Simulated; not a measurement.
# Fe4B2O8, r2SCAN: a self-consistent calculation at fixed positions

Program: an electronic-structure code (development build), plane waves with its own PAW datasets. The cell is a known structure type with other elements put in, at an estimated volume. It was generated, and needn't be a real material.

## Input

Lengths are in Å, energies in eV and positions fractional. Keys for the starting density, mixing and convergence are left out.

```yaml
crystal:
  lattice:
    - [0.0, 3.987294, 3.987294]
    - [3.987294, 0.0, 3.987294]
    - [3.987294, 3.987294, 0.0]
  atoms:
    - { symbol: Fe, position: [0.5, 0.5, 0.5] }
    - { symbol: Fe, position: [0.0, 0.5, 0.5] }
    - { symbol: Fe, position: [0.5, 0.5, 0.0] }
    - { symbol: Fe, position: [0.5, 0.0, 0.5] }
    - { symbol: B, position: [0.125, 0.125, 0.125] }
    - { symbol: B, position: [0.875, 0.875, 0.875] }
    - { symbol: O, position: [0.2409, 0.2409, 0.2409] }
    - { symbol: O, position: [0.2227, 0.7591, 0.7591] }
    - { symbol: O, position: [0.2409, 0.2409, 0.7773] }
    - { symbol: O, position: [0.7591, 0.2227, 0.7591] }
    - { symbol: O, position: [0.7773, 0.2409, 0.2409] }
    - { symbol: O, position: [0.7591, 0.7591, 0.7591] }
    - { symbol: O, position: [0.2409, 0.7773, 0.2409] }
    - { symbol: O, position: [0.7591, 0.7591, 0.2227] }
kpoints:
  mp_grid: { grid: [4, 4, 4], shift: [0.0, 0.0, 0.0] }
magnetization:
  spin_polarized: false
scf:
  occupations: { method: fermi_dirac }
  lower_state_search: "off"
hamiltonian:
  pseudopotentials: { kind: paw }
  xc: r2scan
basis:
  ecutwfc: 500
```

## Result

- Free energy: -22803.2182 eV per cell, -1628.8013 eV per atom (its zero depends on the PAW datasets)
- Energy extrapolated to zero smearing: -22803.0157 eV per cell
- Valence electrons: 118
- k-points at the start of the run: 8
- Spin: not polarised

Electrons near each atom are the smooth valence density's integral over a sphere (radii in Å: Fe 1.40, B 1.15, O 0.95). The spheres may overlap, only waves up to 11 Å⁻¹ are summed, and the values aren't ionic charges.

| Atom | Electrons |
|---|---|
| Fe 1 | 15.86 |
| Fe 2 | 15.86 |
| Fe 3 | 15.86 |
| Fe 4 | 15.86 |
| B 5 | 3.55 |
| B 6 | 3.55 |
| O 7 | 5.74 |
| O 8 | 5.74 |
| O 9 | 5.74 |
| O 10 | 5.74 |
| O 11 | 5.74 |
| O 12 | 5.74 |
| O 13 | 5.74 |
| O 14 | 5.74 |

Long-wave Fourier components of the smooth valence density, as its integral over the cell times exp(-iG·r), in electrons:

| h k l | d, Å | Re | Im |
|---|---|---|---|
| 0 1 0 | 4.604 | -20.7 | 0.00 |
| 1 0 0 | 4.604 | -20.7 | 0.00 |
| 1 1 1 | 4.604 | 20.7 | 0.00 |
| 0 0 1 | 4.604 | -20.7 | 0.00 |
| 1 2 1 | 2.819 | -2.28 | 0.00 |
| 1 -1 0 | 2.819 | 2.28 | 0.00 |
| 2 1 1 | 2.819 | -2.28 | 0.00 |
| 0 1 -1 | 2.819 | 2.28 | 0.00 |
| 1 0 -1 | 2.819 | 2.28 | 0.00 |
| 1 1 2 | 2.819 | -2.28 | 0.00 |
| 0 2 1 | 2.404 | -21.5 | 0.00 |
| 1 2 0 | 2.404 | -21.5 | 0.00 |
| 1 -1 1 | 2.404 | 21.5 | 0.00 |
| 1 -1 -1 | 2.404 | 21.5 | 0.00 |

This state isn't known to be the ground state.
